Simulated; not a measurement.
# NaGe4As3, r2SCAN with spin-orbit coupling: a self-consistent calculation at fixed positions

Program: an electronic-structure code (development build), plane waves with its own PAW datasets. The cell is a known structure type with other elements put in, at an estimated volume. It was generated, and needn't be a real material.

## Input

Lengths are in Å, energies in eV and positions fractional. Keys for the starting density, mixing and convergence are left out.

```yaml
crystal:
  lattice:
    - [2.124857, 3.680355, 0.0]
    - [-2.124857, 3.680355, 0.0]
    - [0.0, -2.45357, 11.164323]
  atoms:
    - { symbol: Na, position: [0.5, 0.5, 0.5] }
    - { symbol: Ge, position: [0.09206, 0.09206, 0.27618] }
    - { symbol: Ge, position: [0.90794, 0.90794, 0.72382] }
    - { symbol: Ge, position: [0.3006, 0.3006, 0.9018] }
    - { symbol: Ge, position: [0.6994, 0.6994, 0.0982] }
    - { symbol: As, position: [0.22599, 0.22599, 0.67797] }
    - { symbol: As, position: [0.77401, 0.77401, 0.32203] }
    - { symbol: As, position: [0.0, 0.0, 0.0] }
kpoints:
  mp_grid: { grid: [5, 5, 2], shift: [0.5, 0.5, 0.5] }
magnetization:
  noncollinear: true
  spin_orbit: true
scf:
  occupations: { method: fermi_dirac }
hamiltonian:
  pseudopotentials: { kind: paw_fr }
  xc: r2scan
basis:
  ecutwfc: 500
```

## Result

- Free energy: -33271.8163 eV per cell, -4158.9770 eV per atom (its zero depends on the PAW datasets)
- Energy extrapolated to zero smearing: -33271.7687 eV per cell
- Valence electrons: 110
- k-points at the start of the run: 15
- Spin: spinor wavefunctions, with every site's spin moment under 0.01 μB

Electrons near each atom are the smooth valence density's integral over a sphere (radii in Å: Na 1.40, Ge 1.40, As 1.40). The spheres may overlap, only waves up to 11 Å⁻¹ are summed, and the values aren't ionic charges.

| Atom | Electrons |
|---|---|
| Na 1 | 8.15 |
| Ge 2 | 12.93 |
| Ge 3 | 12.93 |
| Ge 4 | 12.85 |
| Ge 5 | 12.85 |
| As 6 | 14.27 |
| As 7 | 14.27 |
| As 8 | 14.09 |

Long-wave Fourier components of the smooth valence density, as its integral over the cell times exp(-iG·r), in electrons:

| h k l | d, Å | Re | Im |
|---|---|---|---|
| 0 0 1 | 11.164 | 10.8 | 0.00 |
| 0 0 2 | 5.582 | -10.3 | 0.00 |
| 0 0 3 | 3.721 | 30.7 | 0.00 |
| 1 1 -1 | 3.658 | 18.7 | 0.00 |
| 0 1 0 | 3.658 | 18.8 | 0.00 |
| 1 0 0 | 3.658 | 18.8 | 0.00 |
| 1 1 0 | 3.595 | -11.6 | 0.00 |
| 0 1 -1 | 3.595 | -11.7 | 0.00 |
| 1 0 -1 | 3.595 | -11.7 | 0.00 |
| 0 1 1 | 3.369 | 27.7 | 0.00 |
| 1 0 1 | 3.369 | 27.7 | 0.00 |
| 1 1 -2 | 3.369 | 27.6 | 0.00 |
| 1 1 1 | 3.226 | -21.3 | 0.00 |
| 0 1 -2 | 3.226 | -21.4 | 0.00 |

This state isn't known to be the ground state.
